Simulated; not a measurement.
# SrS, Hartree-Fock: a self-consistent calculation at fixed positions

Program: an electronic-structure code (development build), plane waves with its own PAW datasets. The cell is a known structure type with other elements put in, at an estimated volume. It was generated, and needn't be a real material.

## Input

Lengths are in Å, energies in eV and positions fractional. Keys for the starting density, mixing and convergence are left out.

```yaml
crystal:
  lattice:
    - [0.0, 2.941888, 2.941888]
    - [2.941888, 0.0, 2.941888]
    - [2.941888, 2.941888, 0.0]
  atoms:
    - { symbol: Sr, position: [0.0, 0.0, 0.0] }
    - { symbol: S, position: [0.5, 0.5, 0.5] }
kpoints:
  mp_grid: { grid: [3, 3, 3], shift: [0, 0, 0] }
magnetization:
  spin_polarized: false
scf:
  occupations: { method: gaussian, width: 0.0177 }
hamiltonian:
  pseudopotentials: { kind: paw }
  xc: hf
basis:
  ecutwfc: 420
```

## Result

The hybrid ran on the mesh above. Its free energy and density were then corrected to a 5×5×5 mesh, by adding the change that a PBE run showed between the two meshes.

- Free energy: -4395.6682 eV per cell, -2197.8341 eV per atom (its zero depends on the PAW datasets)
- Valence electrons: 16
- k-points at the start of the run: 4
- Spin: not polarised

Electrons near each atom are the smooth valence density's integral over a sphere (radii in Å: Sr 1.40, S 1.32). The spheres may overlap, only waves up to 11 Å⁻¹ are summed, and the values aren't ionic charges.

| Atom | Electrons |
|---|---|
| Sr 1 | 8.02 |
| S 2 | 5.52 |

Long-wave Fourier components of the smooth valence density, as its integral over the cell times exp(-iG·r), in electrons:

| h k l | d, Å | Re | Im |
|---|---|---|---|
| 0 0 1 | 3.397 | 1.94 | 0.00 |
| 0 1 0 | 3.397 | 1.94 | 0.00 |
| 1 0 0 | 3.397 | 1.94 | 0.00 |
| 1 1 1 | 3.397 | 1.94 | 0.00 |
| 0 1 1 | 2.942 | 7.20 | 0.00 |
| 1 0 1 | 2.942 | 7.20 | 0.00 |
| 1 1 0 | 2.942 | 7.20 | 0.00 |
| 0 1 -1 | 2.080 | 3.43 | 0.00 |
| 1 0 -1 | 2.080 | 3.43 | 0.00 |
| 1 1 2 | 2.080 | 3.43 | 0.00 |
| 1 2 1 | 2.080 | 3.43 | 0.00 |
| 1 -1 0 | 2.080 | 3.43 | 0.00 |
| 2 1 1 | 2.080 | 3.43 | 0.00 |
| 0 1 2 | 1.774 | 1.37 | 0.00 |

This state isn't known to be the ground state.
